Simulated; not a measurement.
# Co2Se4, PBE: a self-consistent calculation at fixed positions

Program: an electronic-structure code (development build), plane waves with its own PAW datasets. The cell is a known structure type with other elements put in, at an estimated volume. It was generated, and needn't be a real material.

## Input

Lengths are in Å, energies in eV and positions fractional. Keys for the starting density, mixing and convergence are left out.

```yaml
crystal:
  lattice:
    - [5.917781, 0.0, 0.0]
    - [0.0, 5.917781, 0.0]
    - [0.0, 0.0, 4.006815]
  atoms:
    - { symbol: Co, position: [0.0, 0.0, 0.0] }
    - { symbol: Co, position: [0.5, 0.5, 0.5] }
    - { symbol: Se, position: [0.30341, 0.30341, 0.0] }
    - { symbol: Se, position: [0.19659, 0.80341, 0.5] }
    - { symbol: Se, position: [0.69659, 0.69659, 0.0] }
    - { symbol: Se, position: [0.80341, 0.19659, 0.5] }
kpoints:
  mp_grid: { grid: [3, 3, 5], shift: [0.0, 0.0, 0.5] }
magnetization:
  spin_polarized: false
scf:
  occupations: { method: fermi_dirac }
  lower_state_search: "off"
hamiltonian:
  pseudopotentials: { kind: paw }
  xc: pbe
basis:
  ecutwfc: 420
```

## Result

- Free energy: -32127.6603 eV per cell, -5354.6101 eV per atom (its zero depends on the PAW datasets)
- Energy extrapolated to zero smearing: -32127.5003 eV per cell
- Valence electrons: 98
- k-points at the start of the run: 9
- Spin: not polarised

Electrons near each atom are the smooth valence density's integral over a sphere (radii in Å: Co 1.39, Se 1.40). The spheres may overlap, only waves up to 11 Å⁻¹ are summed, and the values aren't ionic charges.

| Atom | Electrons |
|---|---|
| Co 1 | 16.38 |
| Co 2 | 16.38 |
| Se 3 | 14.78 |
| Se 4 | 14.78 |
| Se 5 | 14.78 |
| Se 6 | 14.78 |

Long-wave Fourier components of the smooth valence density, as the integral over the cell of the density times exp(-iG·r), in electrons:

| h k l | d, Å | Re | Im |
|---|---|---|---|
| 1 1 0 | 4.184 | 34.1 | 0.00 |
| 1 -1 0 | 4.184 | 34.1 | 0.00 |
| 0 1 1 | 3.318 | 11.1 | 0.00 |
| 0 1 -1 | 3.318 | 11.1 | 0.00 |
| 1 0 1 | 3.318 | 11.1 | 0.00 |
| 1 0 -1 | 3.318 | 11.1 | 0.00 |
| 0 2 0 | 2.959 | -8.57 | 0.00 |
| 2 0 0 | 2.959 | -8.57 | 0.00 |
| 1 1 1 | 2.894 | -37.6 | 0.00 |
| 1 1 -1 | 2.894 | -37.6 | 0.00 |
| 1 -1 1 | 2.894 | 37.6 | 0.00 |
| 1 -1 -1 | 2.894 | 37.6 | 0.00 |
| 1 2 0 | 2.647 | 23.3 | 0.00 |
| 1 -2 0 | 2.647 | -23.3 | 0.00 |

This state isn't known to be the ground state. Spin polarisation was switched off, and a magnetic state may lie much lower.
